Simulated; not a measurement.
# LaAs, RPBE: a self-consistent calculation at fixed positions

Program: an electronic-structure code (development build), plane waves with its own PAW datasets. The cell is a known structure type with other elements put in, at an estimated volume, with no exact symmetry. It was generated, and needn't be a real material.

## Input

Lengths are in Å, energies in eV and positions fractional. Keys for the starting density, mixing and convergence are left out.

```yaml
crystal:
  lattice:
    - [0.14480583, 3.03036796, 3.05571964]
    - [3.09406379, 0.09944583, 3.10107964]
    - [3.07345486, 3.05511803, 0.12005476]
  atoms:
    - { symbol: La, position: [0.484684, 0.573315, 0.438829] }
    - { symbol: As, position: [0.938598, 0.006588, 0.078388] }
kpoints:
  mp_grid: { grid: [5, 5, 5], shift: [0.0, 0.0, 0.0] }
magnetization:
  spin_polarized: false
scf:
  occupations: { method: methfessel_paxton, width: 0.0164 }
  lower_state_search: "off"
hamiltonian:
  pseudopotentials: { kind: paw }
  xc: rpbe
basis:
  ecutwfc: 420
```

## Result

- Free energy: -11124.1899 eV per cell, -5562.0950 eV per atom (its zero depends on the PAW datasets)
- Energy extrapolated to zero smearing: -11124.1899 eV per cell
- Valence electrons: 26
- k-points at the start of the run: 63
- Spin: not polarised

Electrons near each atom are the smooth valence density's integral over a sphere (radii in Å: La 1.40, As 1.40). The spheres may overlap, only waves up to 11 Å⁻¹ are summed, and the values aren't ionic charges.

| Atom | Electrons |
|---|---|
| La 1 | 8.32 |
| As 2 | 14.34 |

Long-wave Fourier components of the smooth valence density, as its integral over the cell times exp(-iG·r), in electrons:

| h k l | d, Å | Re | Im |
|---|---|---|---|
| 1 1 1 | 3.613 | 5.95 | -1.79 |
| 0 1 0 | 3.457 | 6.60 | 1.77 |
| 0 0 1 | 3.427 | 5.15 | -7.11 |
| 1 0 0 | 3.389 | 5.30 | 3.66 |
| 1 1 0 | 3.014 | 13.3 | 2.04 |
| 0 1 1 | 3.006 | 12.8 | -5.51 |
| 1 0 1 | 2.990 | 13.6 | 0.72 |
| 1 2 1 | 2.188 | 9.36 | -2.29 |
| 1 1 2 | 2.164 | 7.89 | -3.85 |
| 2 1 1 | 2.148 | 9.19 | 1.99 |
| 0 1 -1 | 2.099 | 7.84 | 1.98 |
| 1 -1 0 | 2.079 | 8.10 | 3.91 |
| 1 0 -1 | 2.073 | 6.27 | 5.20 |
| 1 2 2 | 1.865 | 3.99 | -4.08 |

This state isn't known to be the ground state.
